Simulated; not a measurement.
# Er4Sb4, PBE: a self-consistent calculation at fixed positions

Program: an electronic-structure code (development build), plane waves with its own PAW datasets. The cell is a known structure type with other elements put in, then strained and with its atoms displaced. It was generated, and needn't be a real material.

## Input

Lengths are in Å, energies in eV and positions fractional. Keys for the starting density, mixing and convergence are left out.

```yaml
crystal:
  lattice:
    - [2.070116, 3.558296, -0.030212]
    - [-2.149212, 3.603962, -0.02203]
    - [-0.027673, -0.102023, 14.049317]
  atoms:
    - { symbol: Er, position: [0.329933, 0.317965, 0.119169] }
    - { symbol: Er, position: [0.6901, 0.66545, 0.608056] }
    - { symbol: Er, position: [0.33222, 0.283468, 0.373675] }
    - { symbol: Er, position: [0.671659, 0.620105, 0.883338] }
    - { symbol: Sb, position: [0.928102, 0.053744, 0.009011] }
    - { symbol: Sb, position: [0.061682, 0.977183, 0.488408] }
    - { symbol: Sb, position: [0.703462, 0.68572, 0.263986] }
    - { symbol: Sb, position: [0.292373, 0.320634, 0.754185] }
kpoints:
  mp_grid: { grid: [5, 5, 2], shift: [0.0, 0.0, 0.5] }
magnetization:
  spin_polarized: false
scf:
  occupations: { method: fermi_dirac }
  lower_state_search: "off"
hamiltonian:
  pseudopotentials: { kind: paw }
  xc: pbe
basis:
  ecutwfc: 420
```

## Result

- Free energy: -74287.1045 eV per cell, -9285.8881 eV per atom (its zero depends on the PAW datasets)
- Energy extrapolated to zero smearing: -74286.0252 eV per cell
- Valence electrons: 148
- k-points at the start of the run: 25
- Spin: not polarised

Electrons near each atom are the smooth valence density's integral over a sphere (radii in Å: Er 1.40, Sb 1.40). The spheres may overlap, only waves up to 11 Å⁻¹ are summed, and the values aren't ionic charges.

| Atom | Electrons |
|---|---|
| Er 1 | 20.12 |
| Er 2 | 20.05 |
| Er 3 | 20.28 |
| Er 4 | 20.09 |
| Sb 5 | 13.49 |
| Sb 6 | 13.46 |
| Sb 7 | 13.36 |
| Sb 8 | 13.26 |

Long-wave Fourier components of the smooth valence density, as its integral over the cell times exp(-iG·r), in electrons:

| h k l | d, Å | Re | Im |
|---|---|---|---|
| 0 0 1 | 14.048 | -0.96 | -3.92 |
| 0 0 2 | 7.024 | 7.47 | 3.92 |
| 0 0 3 | 4.683 | 1.58 | -0.79 |
| 0 1 0 | 3.670 | -18.7 | -7.42 |
| 1 0 0 | 3.600 | -16.2 | 1.57 |
| 1 1 0 | 3.580 | -31.3 | -5.86 |
| 0 1 -1 | 3.554 | 13.7 | -0.51 |
| 0 1 1 | 3.547 | -23.9 | -15.9 |
| 0 0 4 | 3.512 | -22.7 | -10.1 |
| 1 0 -1 | 3.497 | 17.6 | 4.37 |
| 1 1 -1 | 3.482 | -14.6 | -0.29 |
| 1 0 1 | 3.478 | -19.9 | 6.70 |
| 1 1 1 | 3.457 | 27.8 | 9.39 |
| 0 1 -2 | 3.258 | 20.9 | 2.16 |

This state isn't known to be the ground state.
